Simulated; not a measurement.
# PdW2Cl6, PBE with on-site exact exchange: a self-consistent calculation at fixed positions

Program: an electronic-structure code (development build), plane waves with its own PAW datasets. The cell is a known structure type with other elements put in, at an estimated volume. It was generated, and needn't be a real material.

## Input

Lengths are in Å, energies in eV and positions fractional. Keys for the starting density, mixing and convergence are left out.

```yaml
crystal:
  lattice:
    - [0.0, 4.55984407, 4.55984407]
    - [4.55984407, 0.0, 4.55984407]
    - [4.55984407, 4.55984407, 0.0]
  atoms:
    - { symbol: Pd, position: [0.0, 0.0, 0.0], spin: 1.0 }
    - { symbol: W, position: [0.25, 0.25, 0.25], spin: -1.0 }
    - { symbol: W, position: [0.75, 0.75, 0.75], spin: 1.0 }
    - { symbol: Cl, position: [0.77, 0.23, 0.23] }
    - { symbol: Cl, position: [0.23, 0.77, 0.23] }
    - { symbol: Cl, position: [0.23, 0.77, 0.77] }
    - { symbol: Cl, position: [0.77, 0.23, 0.77] }
    - { symbol: Cl, position: [0.23, 0.23, 0.77] }
    - { symbol: Cl, position: [0.77, 0.77, 0.23] }
kpoints:
  mp_grid: { grid: [4, 4, 4], shift: [0.0, 0.0, 0.0] }
magnetization:
  spin_polarized: true
scf:
  occupations: { method: fermi_dirac }
hamiltonian:
  pseudopotentials: { kind: paw }
  xc: pbe
  hubbard:
    projectors: all-electron-ortho-atomic
    sites:
      - { species: Pd, l: d, exx: { coeff: 0.2 } }
      - { species: W, l: d, exx: { coeff: 0.25 } }
basis:
  ecutwfc: 420
```

## Result

- Free energy: -34193.9124 eV per cell, -3799.3236 eV per atom (its zero depends on the PAW datasets)
- Energy extrapolated to zero smearing: -34193.8297 eV per cell
- Valence electrons: 88
- k-points at the start of the run: 36 (the crystal's symmetry wasn't imposed)
- Spin: collinear
- Total spin moment of the cell: about 0.0 μB

Electrons near each atom are the smooth valence density's integral over a sphere (radii in Å: Pd 1.40, W 1.40, Cl 1.28). The spheres may overlap, only waves up to 11 Å⁻¹ are summed, and the values aren't ionic charges. The spin moments are the program's own, from other spheres that don't overlap.

| Atom | Electrons | Spin moment, μB |
|---|---|---|
| Pd 1 | 18.94 | 0.00 |
| W 2 | 11.81 | -3.70 |
| W 3 | 11.81 | 3.70 |
| Cl 4 | 6.42 | 0.00 |
| Cl 5 | 6.42 | 0.00 |
| Cl 6 | 6.42 | 0.00 |
| Cl 7 | 6.42 | 0.00 |
| Cl 8 | 6.42 | 0.00 |
| Cl 9 | 6.42 | 0.00 |

Long-wave Fourier components of the smooth valence density, as its integral over the cell times exp(-iG·r), in electrons:

| h k l | d, Å | Re | Im |
|---|---|---|---|
| 0 0 1 | 5.265 | 19.4 | 0.00 |
| 0 1 0 | 5.265 | 19.4 | 0.00 |
| 1 0 0 | 5.265 | 19.4 | 0.00 |
| 1 1 1 | 5.265 | 19.4 | 0.00 |
| 0 1 1 | 4.560 | 4.77 | 0.00 |
| 1 0 1 | 4.560 | 4.77 | 0.00 |
| 1 1 0 | 4.560 | 4.77 | 0.00 |
| 1 2 1 | 3.224 | 20.4 | 0.00 |
| 2 1 1 | 3.224 | 20.4 | 0.00 |
| 0 1 -1 | 3.224 | 20.7 | 0.00 |
| 1 0 -1 | 3.224 | 20.7 | 0.00 |
| 1 1 2 | 3.224 | 20.7 | 0.00 |
| 1 -1 0 | 3.224 | 20.4 | 0.00 |
| 0 1 2 | 2.750 | 9.98 | 0.00 |

This state isn't known to be the ground state.
